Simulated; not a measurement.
# Mo2F4, PBE with spin-orbit coupling: a self-consistent calculation at fixed positions

Program: an electronic-structure code (development build), plane waves with its own PAW datasets. The cell is a known structure type with other elements put in, at an estimated volume. It was generated, and needn't be a real material.

## Input

Lengths are in Å, energies in eV and positions fractional. Keys for the starting density, mixing and convergence are left out.

```yaml
crystal:
  lattice:
    - [1.372914, 2.377955, 0.0]
    - [-1.372914, 2.377955, 0.0]
    - [0.0, 0.0, 10.895923]
  atoms:
    - { symbol: Mo, position: [0.3333, 0.3334, 0.25], spin: 2, spin_axis: [0.5, 0.86603, 0.0] }
    - { symbol: Mo, position: [0.6666, 0.6667, 0.75], spin: 2, spin_axis: [0.5, 0.86603, 0.0] }
    - { symbol: F, position: [0.3333, 0.3334, 0.625] }
    - { symbol: F, position: [0.6666, 0.6667, 0.125] }
    - { symbol: F, position: [0.3333, 0.3334, 0.875] }
    - { symbol: F, position: [0.6667, 0.6667, 0.375] }
kpoints:
  mp_grid: { grid: [7, 7, 2], shift: [0.0, 0.0, 0.0] }
magnetization:
  noncollinear: true
  spin_orbit: true
scf:
  occupations: { method: fermi_dirac }
hamiltonian:
  pseudopotentials: { kind: paw_fr }
  xc: pbe
basis:
  ecutwfc: 420
```

## Result

- Free energy: -13143.1799 eV per cell, -2190.5300 eV per atom (its zero depends on the PAW datasets)
- Energy extrapolated to zero smearing: -13143.1018 eV per cell
- Valence electrons: 56
- k-points at the start of the run: 98
- Spin: spinor wavefunctions, with every site's spin moment under 0.01 μB

Electrons near each atom are the smooth valence density's integral over a sphere (radii in Å: Mo 1.40, F 0.96). The spheres may overlap, only waves up to 11 Å⁻¹ are summed, and the values aren't ionic charges.

| Atom | Electrons |
|---|---|
| Mo 1 | 13.23 |
| Mo 2 | 13.23 |
| F 3 | 6.78 |
| F 4 | 6.78 |
| F 5 | 6.78 |
| F 6 | 6.78 |

Long-wave Fourier components of the smooth valence density, as its integral over the cell times exp(-iG·r), in electrons:

| h k l | d, Å | Re | Im |
|---|---|---|---|
| 0 0 2 | 5.448 | -22.7 | 0.00 |
| 0 0 4 | 2.724 | -5.81 | 0.00 |
| 0 1 0 | 2.378 | -15.0 | 0.00 |
| 1 0 0 | 2.378 | -15.0 | 0.00 |
| 1 1 0 | 2.378 | -15.0 | 0.00 |
| 0 1 1 | 2.323 | 1.54 | 0.00 |
| 0 1 -1 | 2.323 | -1.54 | 0.00 |
| 1 0 1 | 2.323 | 1.54 | 0.00 |
| 1 0 -1 | 2.323 | -1.54 | 0.00 |
| 1 1 1 | 2.323 | -1.53 | 0.00 |
| 1 1 -1 | 2.323 | 1.54 | 0.00 |
| 0 1 2 | 2.179 | 4.97 | 0.00 |
| 0 1 -2 | 2.179 | 4.97 | 0.00 |
| 1 0 2 | 2.179 | 4.97 | 0.00 |

This state isn't known to be the ground state.
